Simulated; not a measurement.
# Rh4Er, r2SCAN: a self-consistent calculation at fixed positions

Program: an electronic-structure code (development build), plane waves with its own PAW datasets. The system is an isolated atom, molecule or cluster in a periodic box.

## Input

Lengths are in Å, energies in eV and positions fractional. Keys for the starting density, mixing and convergence are left out.

```yaml
crystal:
  lattice:
    - [12.53974, 0.0, 0.0]
    - [0.0, 9.090342, 0.0]
    - [0.0, 0.0, 12.608088]
  atoms:
    - { symbol: Rh, position: [0.703160974, 0.409476816, 0.534525771] }
    - { symbol: Rh, position: [0.508146296, 0.581924183, 0.704770122] }
    - { symbol: Rh, position: [0.486344984, 0.415094311, 0.295229878] }
    - { symbol: Rh, position: [0.296839026, 0.590523184, 0.463232309] }
    - { symbol: Er, position: [0.519031687, 0.576598425, 0.482800906] }
kpoints:
  mp_grid: { grid: [1, 1, 1], shift: [0.0, 0.0, 0.0] }
magnetization:
  spin_polarized: false
scf:
  occupations: { method: fermi_dirac }
hamiltonian:
  pseudopotentials: { kind: paw }
  xc: r2scan
total_charge: 1
basis:
  ecutwfc: 500
```

## Result

- Free energy: -37735.8227 eV per cell, -7547.1645 eV per atom (its zero depends on the PAW datasets)
- Energy extrapolated to zero smearing: -37735.1888 eV per cell
- Valence electrons: 89
- k-points at the start of the run: 1
- Spin: not polarised

Electrons near each atom are the smooth valence density's integral over a sphere (radii in Å: Rh 1.40, Er 1.40). The spheres may overlap, only waves up to 11 Å⁻¹ are summed, and the values aren't ionic charges.

| Atom | Electrons |
|---|---|
| Rh 1 | 15.77 |
| Rh 2 | 15.78 |
| Rh 3 | 15.77 |
| Rh 4 | 15.78 |
| Er 5 | 19.94 |

Long-wave Fourier components of the smooth valence density, as its integral over the cell times exp(-iG·r), in electrons:

| h k l | d, Å | Re | Im |
|---|---|---|---|
| 0 0 1 | 12.608 | -62.2 | -2.47 |
| 1 0 0 | 12.540 | -63.2 | 1.91 |
| 0 1 0 | 9.090 | -72.9 | 9.17 |
| 1 0 1 | 8.891 | 29.9 | -0.08 |
| 1 0 -1 | 8.891 | 47.1 | -4.46 |
| 0 1 1 | 7.374 | 40.8 | -7.02 |
| 0 1 -1 | 7.374 | 61.1 | -11.0 |
| 1 1 0 | 7.360 | 66.1 | -10.6 |
| 1 -1 0 | 7.360 | 38.5 | 7.18 |
| 1 1 1 | 6.356 | -26.4 | 9.19 |
| 1 1 -1 | 6.356 | -65.1 | 12.3 |
| 1 -1 1 | 6.356 | -23.6 | -8.74 |
| 1 -1 -1 | 6.356 | -12.7 | -4.75 |
| 0 0 2 | 6.304 | 20.9 | 4.46 |

This state isn't known to be the ground state.
